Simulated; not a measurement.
# Co5Y, r2SCAN: a self-consistent calculation at fixed positions

Program: an electronic-structure code (development build), plane waves with its own PAW datasets. The cell is a known structure type with other elements put in, at an estimated volume. It was generated, and needn't be a real material.

## Input

Lengths are in Å, energies in eV and positions fractional. Keys for the starting density, mixing and convergence are left out.

```yaml
crystal:
  lattice:
    - [2.414546, 4.182113, 0.0]
    - [-2.414546, 4.182113, 0.0]
    - [0.0, 0.0, 4.025896]
  atoms:
    - { symbol: Co, position: [0.5, 0.5, 0.5] }
    - { symbol: Co, position: [0.5, 0.0, 0.5] }
    - { symbol: Co, position: [0.0, 0.5, 0.5] }
    - { symbol: "Y", position: [0.0, 0.0, 0.0] }
    - { symbol: Co, position: [0.3333, 0.3334, 0.0] }
    - { symbol: Co, position: [0.6666, 0.6667, 0.0] }
kpoints:
  mp_grid: { grid: [4, 4, 5], shift: [0.0, 0.0, 0.5] }
magnetization:
  spin_polarized: false
scf:
  occupations: { method: fermi_dirac }
  lower_state_search: "off"
hamiltonian:
  pseudopotentials: { kind: paw }
  xc: r2scan
basis:
  ecutwfc: 500
```

## Result

- Free energy: -29515.8266 eV per cell, -4919.3044 eV per atom (its zero depends on the PAW datasets)
- Energy extrapolated to zero smearing: -29515.6097 eV per cell
- Valence electrons: 96
- k-points at the start of the run: 21
- Spin: not polarised

Electrons near each atom are the smooth valence density's integral over a sphere (radii in Å: Co 1.39, Y 1.40). The spheres may overlap, only waves up to 11 Å⁻¹ are summed, and the values aren't ionic charges.

| Atom | Electrons |
|---|---|
| Co 1 | 17.01 |
| Co 2 | 17.01 |
| Co 3 | 17.01 |
| Y 4 | 8.99 |
| Co 5 | 16.97 |
| Co 6 | 16.97 |

Long-wave Fourier components of the smooth valence density, as its integral over the cell times exp(-iG·r), in electrons:

| h k l | d, Å | Re | Im |
|---|---|---|---|
| 0 1 0 | 4.182 | -21.7 | 0.00 |
| 1 0 0 | 4.182 | -21.7 | 0.00 |
| 1 1 0 | 4.182 | -21.7 | 0.00 |
| 0 0 1 | 4.026 | -7.21 | 0.00 |
| 0 1 1 | 2.900 | 5.01 | 0.00 |
| 0 1 -1 | 2.900 | 5.01 | 0.00 |
| 1 0 1 | 2.900 | 5.01 | 0.00 |
| 1 0 -1 | 2.900 | 5.01 | 0.00 |
| 1 1 1 | 2.900 | 5.02 | 0.00 |
| 1 1 -1 | 2.900 | 5.02 | 0.00 |
| 1 -1 0 | 2.414 | 14.9 | 0.01 |
| 1 2 0 | 2.414 | 14.9 | -0.01 |
| 2 1 0 | 2.414 | 14.9 | 0.01 |
| 0 2 0 | 2.091 | 22.8 | 0.01 |

This state isn't known to be the ground state.
